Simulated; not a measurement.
# Fe2Se2, HSE06: a self-consistent calculation at fixed positions

Program: an electronic-structure code (development build), plane waves with its own PAW datasets. The cell is strained, with displaced atoms. It was generated, and needn't be a real material.

## Input

Lengths are in Å, energies in eV and positions fractional. Keys for the starting density, mixing and convergence are left out.

```yaml
crystal:
  lattice:
    - [3.794421, 0.002126, 0.009031]
    - [0.002126, 3.788212, -0.001841]
    - [0.013236, -0.002699, 5.57676]
  atoms:
    - { symbol: Fe, position: [0.040917, 0.026761, 0.973419], spin: 4.0 }
    - { symbol: Fe, position: [0.473731, 0.502701, 0.024853], spin: -4.0 }
    - { symbol: Se, position: [0.856119, 0.489673, 0.255375], spin: 0.0 }
    - { symbol: Se, position: [0.501257, 0.977537, 0.721164], spin: 0.0 }
kpoints:
  mp_grid: { grid: [5, 5, 3], shift: [0, 0, 0] }
magnetization:
  spin_polarized: true
scf:
  occupations: { method: gaussian, width: 0.0378 }
hamiltonian:
  pseudopotentials: { kind: paw }
  xc: hse06
basis:
  ecutwfc: 420
```

## Result

- Free energy: -19898.9274 eV per cell, -4974.7319 eV per atom (its zero depends on the PAW datasets)
- Energy extrapolated to zero smearing: -19898.9274 eV per cell
- Valence electrons: 64
- k-points at the start of the run: 38
- Spin: collinear
- Total spin moment of the cell: about 0.0 μB

Electrons near each atom are the smooth valence density's integral over a sphere (radii in Å: Fe 1.40, Se 1.40). The spheres may overlap, only waves up to 11 Å⁻¹ are summed, and the values aren't ionic charges. The spin moments are the program's own, from other spheres that don't overlap.

| Atom | Electrons | Spin moment, μB |
|---|---|---|
| Fe 1 | 15.66 | 3.08 |
| Fe 2 | 16.18 | -2.76 |
| Se 3 | 15.65 | -0.02 |
| Se 4 | 15.24 | -0.01 |

Long-wave Fourier components of the smooth valence density, as the integral over the cell of the density times exp(-iG·r), in electrons:

| h k l | d, Å | Re | Im |
|---|---|---|---|
| 0 0 1 | 5.577 | 25.1 | -0.05 |
| 1 0 0 | 3.794 | -5.02 | 4.52 |
| 0 1 0 | 3.788 | -0.32 | -0.98 |
| 1 0 1 | 3.144 | 10.4 | -19.4 |
| 0 1 -1 | 3.135 | 0.08 | -27.8 |
| 0 1 1 | 3.132 | -3.74 | 23.8 |
| 1 0 -1 | 3.130 | -7.44 | 9.23 |
| 0 0 2 | 2.788 | 0.59 | -2.77 |
| 1 1 0 | 2.682 | 4.48 | -12.5 |
| 1 -1 0 | 2.679 | 4.42 | -5.08 |
| 1 1 1 | 2.420 | 14.8 | -6.02 |
| 1 -1 1 | 2.419 | 13.4 | -1.92 |
| 1 1 -1 | 2.415 | 25.8 | 1.67 |
| 1 -1 -1 | 2.411 | 29.0 | 3.50 |

This state isn't known to be the ground state.
